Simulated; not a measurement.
# Cu2SeGeS4, a composed functional: a self-consistent calculation at fixed positions

Program: an electronic-structure code (development build), plane waves with its own PAW datasets. The cell is a known structure type with other elements put in, at an estimated volume. It was generated, and needn't be a real material.

## Input

Lengths are in Å, energies in eV and positions fractional. Keys for the starting density, mixing and convergence are left out.

```yaml
crystal:
  lattice:
    - [0.0, 5.44161, 0.0]
    - [5.44161, 0.0, 0.0]
    - [2.720805, 2.720805, -5.370077]
  atoms:
    - { symbol: Cu, position: [0.75, 0.25, 0.5] }
    - { symbol: Cu, position: [0.25, 0.75, 0.5] }
    - { symbol: Se, position: [0.0, 0.0, 0.0] }
    - { symbol: Ge, position: [0.5, 0.5, 0.0] }
    - { symbol: S, position: [0.1345, 0.1345, 0.249] }
    - { symbol: S, position: [0.8655, 0.3835, 0.751] }
    - { symbol: S, position: [0.6165, 0.6165, 0.249] }
    - { symbol: S, position: [0.3835, 0.8655, 0.751] }
kpoints:
  mp_grid: { grid: [2, 2, 2], shift: [0, 0, 0] }
magnetization:
  spin_polarized: false
scf:
  occupations: { method: gaussian, width: 0.2115 }
hamiltonian:
  pseudopotentials: { kind: paw }
  xc: { preset: r2scan0, exx: 0.325 }
basis:
  ecutwfc: 500
```

## Result

The hybrid ran on the mesh above. Its free energy and density were then corrected to a 4×4×4 mesh, by adding the change that an r2SCAN run showed between the two meshes.

- Free energy: -26656.8373 eV per cell, -3332.1047 eV per atom (its zero depends on the PAW datasets)
- Valence electrons: 92
- k-points at the start of the run: 4
- Spin: not polarised

Electrons near each atom are the smooth valence density's integral over a sphere (radii in Å: Cu 1.40, Se 1.40, Ge 1.40, S 1.32). The spheres may overlap, only waves up to 11 Å⁻¹ are summed, and the values aren't ionic charges.

| Atom | Electrons |
|---|---|
| Cu 1 | 18.65 |
| Cu 2 | 18.65 |
| Se 3 | 14.98 |
| Ge 4 | 13.15 |
| S 5 | 5.42 |
| S 6 | 5.42 |
| S 7 | 5.42 |
| S 8 | 5.42 |

Long-wave Fourier components of the smooth valence density, as its integral over the cell times exp(-iG·r), in electrons:

| h k l | d, Å | Re | Im |
|---|---|---|---|
| 0 0 1 | 5.370 | -8.66 | 0.00 |
| 0 1 0 | 4.854 | 0.98 | 0.00 |
| 0 1 1 | 4.854 | 0.98 | 0.00 |
| 1 0 0 | 4.854 | 0.98 | 0.00 |
| 1 0 1 | 4.854 | 0.98 | 0.00 |
| 1 1 1 | 3.848 | -9.03 | 0.00 |
| 1 -1 0 | 3.848 | -9.03 | 0.00 |
| 1 1 0 | 3.128 | 50.6 | -11.1 |
| 1 1 2 | 3.128 | 50.6 | 11.1 |
| 1 -1 1 | 3.128 | 50.6 | -11.1 |
| 1 -1 -1 | 3.128 | 50.6 | 11.1 |
| 0 1 -1 | 2.991 | 1.61 | 0.00 |
| 1 0 -1 | 2.991 | 1.61 | 0.00 |
| 0 1 2 | 2.991 | 1.61 | 0.00 |

This state isn't known to be the ground state.
